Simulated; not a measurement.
# O6Au4, PBE: a self-consistent calculation at fixed positions

Program: an electronic-structure code (development build), plane waves with its own PAW datasets. The cell is a slab in vacuum. It was generated, and needn't be a real material.

## Input

Lengths are in Å, energies in eV and positions fractional. Keys for the starting density, mixing and convergence are left out.

```yaml
crystal:
  lattice:
    - [3.837173, 0.0, 0.0]
    - [-2.0518, -6.632411, 0.0]
    - [0.0, 0.0, 13.424592]
  atoms:
    - { symbol: O, position: [0.0259, 0.008596, 0.155063] }
    - { symbol: O, position: [0.940792, 0.507573, 0.357988] }
    - { symbol: O, position: [0.310652, 0.186005, 0.34274] }
    - { symbol: O, position: [0.599255, 0.864745, 0.335387] }
    - { symbol: O, position: [0.75958, 0.357764, 0.15638] }
    - { symbol: O, position: [0.327094, 0.671327, 0.139247] }
    - { symbol: Au, position: [0.56985, 0.922444, 0.036006] }
    - { symbol: Au, position: [0.641662, 0.085058, 0.250619] }
    - { symbol: Au, position: [0.641125, 0.628259, 0.238284] }
    - { symbol: Au, position: [0.083075, 0.407955, 0.038931] }
kpoints:
  mp_grid: { grid: [5, 3, 1], shift: [0.0, 0.0, 0.0] }
magnetization:
  spin_polarized: false
scf:
  occupations: { method: fermi_dirac }
  lower_state_search: "off"
hamiltonian:
  pseudopotentials: { kind: paw }
  xc: pbe
basis:
  ecutwfc: 420
```

## Result

- Free energy: -55977.5718 eV per cell, -5597.7572 eV per atom (its zero depends on the PAW datasets)
- Energy extrapolated to zero smearing: -55977.3512 eV per cell
- Valence electrons: 112
- k-points at the start of the run: 8
- Spin: not polarised

Electrons near each atom are the smooth valence density's integral over a sphere (radii in Å: O 0.95, Au 1.40). The spheres may overlap, only waves up to 11 Å⁻¹ are summed, and the values aren't ionic charges.

| Atom | Electrons |
|---|---|
| O 1 | 5.39 |
| O 2 | 5.19 |
| O 3 | 5.29 |
| O 4 | 5.48 |
| O 5 | 5.50 |
| O 6 | 5.57 |
| Au 7 | 17.55 |
| Au 8 | 17.97 |
| Au 9 | 17.82 |
| Au 10 | 17.69 |

Long-wave Fourier components of the smooth valence density, as the integral over the cell of the density times exp(-iG·r), in electrons:

| h k l | d, Å | Re | Im |
|---|---|---|---|
| 0 0 1 | 13.425 | 37.4 | -74.5 |
| 0 0 2 | 6.712 | -14.6 | -18.3 |
| 0 1 0 | 6.632 | 3.36 | 1.82 |
| 0 1 1 | 5.946 | 2.32 | -2.25 |
| 0 1 -1 | 5.946 | -2.51 | 3.77 |
| 0 1 2 | 4.718 | -1.24 | -1.10 |
| 0 1 -2 | 4.718 | -5.42 | -5.36 |
| 0 0 3 | 4.475 | 19.8 | 1.43 |
| 0 1 3 | 3.709 | 1.18 | 1.80 |
| 0 1 -3 | 3.709 | 6.91 | -7.95 |
| 1 -1 0 | 3.705 | -16.7 | 26.6 |
| 1 0 0 | 3.666 | -15.6 | 19.6 |
| 1 -1 1 | 3.572 | -3.91 | 27.8 |
| 1 -1 -1 | 3.572 | -21.5 | 18.3 |

This state isn't known to be the ground state.
